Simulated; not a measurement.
# EuF6Pd, PBE: a self-consistent calculation at fixed positions

Program: an electronic-structure code (development build), plane waves with its own PAW datasets. The cell is a known structure type with other elements put in, then strained and with its atoms displaced. It was generated, and needn't be a real material.

## Input

Lengths are in Å, energies in eV and positions fractional. Keys for the starting density, mixing and convergence are left out.

```yaml
crystal:
  lattice:
    - [2.613841, 4.534773, -0.012091]
    - [-2.620464, 4.538596, 0.008868]
    - [-2.637896, 1.512393, 4.902477]
  atoms:
    - { symbol: Eu, position: [0.498587, 0.004405, 0.491268] }
    - { symbol: F, position: [0.25567, 0.843286, 0.783051] }
    - { symbol: F, position: [0.898646, 0.470133, 0.789474] }
    - { symbol: F, position: [0.638329, 0.098957, 0.791832] }
    - { symbol: F, position: [0.766857, 0.134684, 0.227198] }
    - { symbol: F, position: [0.099867, 0.535253, 0.206263] }
    - { symbol: F, position: [0.368411, 0.86982, 0.218182] }
    - { symbol: Pd, position: [0.999143, 0.008786, 0.992815] }
kpoints:
  mp_grid: { grid: [4, 5, 4], shift: [0.5, 0.5, 0.0] }
magnetization:
  spin_polarized: false
scf:
  occupations: { method: fermi_dirac }
  lower_state_search: "off"
hamiltonian:
  pseudopotentials: { kind: paw }
  xc: pbe
basis:
  ecutwfc: 420
```

## Result

- Free energy: -20585.5602 eV per cell, -2573.1950 eV per atom (its zero depends on the PAW datasets)
- Energy extrapolated to zero smearing: -20585.1689 eV per cell
- Valence electrons: 77
- k-points at the start of the run: 40
- Spin: not polarised

Electrons near each atom are the smooth valence density's integral over a sphere (radii in Å: Eu 1.40, F 0.96, Pd 1.40). The spheres may overlap, only waves up to 11 Å⁻¹ are summed, and the values aren't ionic charges.

| Atom | Electrons |
|---|---|
| Eu 1 | 14.86 |
| F 2 | 6.73 |
| F 3 | 6.75 |
| F 4 | 6.74 |
| F 5 | 6.74 |
| F 6 | 6.73 |
| F 7 | 6.74 |
| Pd 8 | 18.06 |

Long-wave Fourier components of the smooth valence density, as its integral over the cell times exp(-iG·r), in electrons:

| h k l | d, Å | Re | Im |
|---|---|---|---|
| 0 0 1 | 4.892 | 10.3 | -0.16 |
| 0 1 1 | 4.343 | 2.75 | -0.09 |
| 1 1 0 | 4.335 | 3.50 | -0.38 |
| 1 0 0 | 4.321 | 4.00 | 0.15 |
| 1 0 -1 | 3.868 | 29.4 | -0.60 |
| 1 1 1 | 3.858 | 28.2 | -0.47 |
| 0 1 0 | 3.848 | 29.3 | 0.57 |
| 0 1 2 | 2.862 | 17.2 | 1.07 |
| 1 1 -1 | 2.854 | 16.3 | -0.51 |
| 1 0 1 | 2.841 | 17.3 | 0.49 |
| 1 2 1 | 2.620 | 4.59 | -1.31 |
| 1 -1 -1 | 2.617 | 3.61 | 0.87 |
| 2 1 0 | 2.617 | 4.57 | -0.55 |
| 1 0 -2 | 2.472 | 3.06 | 0.46 |

This state isn't known to be the ground state.
